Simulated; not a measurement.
# Bi4Cu4, PBE: a self-consistent calculation at fixed positions

Program: an electronic-structure code (development build), plane waves with its own PAW datasets. The cell is strained, with displaced atoms. It was generated, and needn't be a real material.

## Input

Lengths are in Å, energies in eV and positions fractional. Keys for the starting density, mixing and convergence are left out.

```yaml
crystal:
  lattice:
    - [5.091691, -0.015676, -0.05362]
    - [-0.012781, 4.29906, -0.012256]
    - [-0.081289, -0.022789, 7.804053]
  atoms:
    - { symbol: Bi, position: [0.229147, 0.521167, 0.190576] }
    - { symbol: Bi, position: [0.765533, 0.517472, 0.817257] }
    - { symbol: Cu, position: [0.243605, 0.987078, 0.404734] }
    - { symbol: Cu, position: [0.737534, 0.992688, 0.580097] }
    - { symbol: Bi, position: [0.256371, 0.005131, 0.755571] }
    - { symbol: Bi, position: [0.730362, 0.011422, 0.23687] }
    - { symbol: Cu, position: [0.99562, 0.498525, 0.488269] }
    - { symbol: Cu, position: [0.509587, 0.498459, 0.507517] }
kpoints:
  mp_grid: { grid: [4, 4, 3], shift: [0.0, 0.5, 0.5] }
magnetization:
  spin_polarized: false
scf:
  occupations: { method: fermi_dirac }
  lower_state_search: "off"
hamiltonian:
  pseudopotentials: { kind: paw }
  xc: pbe
basis:
  ecutwfc: 420
```

## Result

- Free energy: -76086.1516 eV per cell, -9510.7690 eV per atom (its zero depends on the PAW datasets)
- Energy extrapolated to zero smearing: -76086.1013 eV per cell
- Valence electrons: 136
- k-points at the start of the run: 24
- Spin: not polarised

Electrons near each atom are the smooth valence density's integral over a sphere (radii in Å: Bi 1.40, Cu 1.40). The spheres may overlap, only waves up to 11 Å⁻¹ are summed, and the values aren't ionic charges.

| Atom | Electrons |
|---|---|
| Bi 1 | 12.89 |
| Bi 2 | 12.80 |
| Cu 3 | 18.72 |
| Cu 4 | 18.70 |
| Bi 5 | 12.81 |
| Bi 6 | 12.83 |
| Cu 7 | 18.69 |
| Cu 8 | 18.68 |

Long-wave Fourier components of the smooth valence density, as the integral over the cell of the density times exp(-iG·r), in electrons:

| h k l | d, Å | Re | Im |
|---|---|---|---|
| 0 0 1 | 7.803 | -55.2 | -2.17 |
| 1 0 0 | 5.091 | 0.13 | 1.42 |
| 1 0 -1 | 4.305 | 17.0 | 1.21 |
| 0 1 0 | 4.299 | 0.01 | 3.26 |
| 1 0 1 | 4.223 | -14.2 | -3.72 |
| 0 0 2 | 3.901 | 12.7 | 1.98 |
| 0 1 -1 | 3.775 | -1.83 | 0.06 |
| 0 1 1 | 3.756 | -1.37 | -1.22 |
| 1 -1 0 | 3.295 | -5.05 | -1.79 |
| 1 1 0 | 3.275 | -2.87 | -1.13 |
| 1 0 -2 | 3.128 | -17.0 | -0.64 |
| 1 0 2 | 3.066 | 16.1 | 9.55 |
| 1 -1 -1 | 3.045 | -14.9 | -4.94 |
| 1 1 -1 | 3.039 | -15.9 | 2.44 |

This state isn't known to be the ground state.
